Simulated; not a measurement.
# Y4Se8Ge2, a composed functional: a self-consistent calculation at fixed positions

Program: an electronic-structure code (development build), plane waves with its own PAW datasets. The cell is a known structure type with other elements put in, at an estimated volume. It was generated, and needn't be a real material.

## Input

Lengths are in Å, energies in eV and positions fractional. Keys for the starting density, mixing and convergence are left out.

```yaml
crystal:
  lattice:
    - [6.78549, 0.0, 0.0]
    - [0.0, 6.873861, 0.0]
    - [-2.545453, 0.0, 7.778629]
  atoms:
    - { symbol: "Y", position: [0.72384, 0.2231, 0.05514] }
    - { symbol: "Y", position: [0.27616, 0.7231, 0.94486] }
    - { symbol: "Y", position: [0.75544, 0.2138, 0.56422] }
    - { symbol: "Y", position: [0.24456, 0.7138, 0.43578] }
    - { symbol: Se, position: [0.0807, 0.2748, 0.382] }
    - { symbol: Se, position: [0.9193, 0.7748, 0.618] }
    - { symbol: Se, position: [0.0895, 0.2885, 0.9136] }
    - { symbol: Se, position: [0.9105, 0.7885, 0.0864] }
    - { symbol: Se, position: [0.5175, 0.491, 0.2636] }
    - { symbol: Se, position: [0.4825, 0.991, 0.7364] }
    - { symbol: Ge, position: [0.2725, 0.25, 0.1968] }
    - { symbol: Ge, position: [0.7275, 0.75, 0.8032] }
    - { symbol: Se, position: [0.4795, 0.9801, 0.2524] }
    - { symbol: Se, position: [0.5205, 0.4801, 0.7476] }
kpoints:
  mp_grid: { grid: [3, 3, 3], shift: [0.0, 0.5, 0.5] }
magnetization:
  spin_polarized: false
scf:
  occupations: { method: fermi_dirac }
  lower_state_search: "off"
hamiltonian:
  pseudopotentials: { kind: paw }
  xc: { exchange: { pbe: 0.31, slater: 0.69 }, correlation: pbe }
basis:
  ecutwfc: 420
```

## Result

- Free energy: -66501.3973 eV per cell, -4750.0998 eV per atom (its zero depends on the PAW datasets)
- Energy extrapolated to zero smearing: -66501.2632 eV per cell
- Valence electrons: 200
- k-points at the start of the run: 10
- Spin: not polarised

Electrons near each atom are the smooth valence density's integral over a sphere (radii in Å: Y 1.40, Se 1.40, Ge 1.40). The spheres may overlap, only waves up to 11 Å⁻¹ are summed, and the values aren't ionic charges.

| Atom | Electrons |
|---|---|
| Y 1 | 8.73 |
| Y 2 | 8.73 |
| Y 3 | 8.73 |
| Y 4 | 8.73 |
| Se 5 | 15.07 |
| Se 6 | 15.07 |
| Se 7 | 15.06 |
| Se 8 | 15.06 |
| Se 9 | 15.08 |
| Se 10 | 15.08 |
| Ge 11 | 13.49 |
| Ge 12 | 13.49 |
| Se 13 | 15.09 |
| Se 14 | 15.09 |

Long-wave Fourier components of the smooth valence density, as its integral over the cell times exp(-iG·r), in electrons:

| h k l | d, Å | Re | Im |
|---|---|---|---|
| 0 0 1 | 7.779 | 9.50 | 0.00 |
| 1 0 0 | 6.449 | -13.4 | 0.00 |
| 1 0 -1 | 5.958 | 27.0 | 0.00 |
| 0 1 1 | 5.151 | -24.5 | 0.06 |
| 0 1 -1 | 5.151 | 24.5 | -0.06 |
| 1 1 0 | 4.703 | -19.8 | 5.10 |
| 1 -1 0 | 4.703 | 19.8 | 5.10 |
| 1 1 -1 | 4.502 | -7.55 | 1.25 |
| 1 -1 -1 | 4.502 | 7.55 | 1.25 |
| 1 0 1 | 4.345 | -22.8 | 0.00 |
| 1 0 -2 | 3.912 | 34.2 | 0.00 |
| 0 0 2 | 3.889 | -33.6 | 0.00 |
| 1 1 1 | 3.673 | -10.6 | 0.69 |
| 1 -1 1 | 3.673 | 10.6 | 0.69 |

This state isn't known to be the ground state.
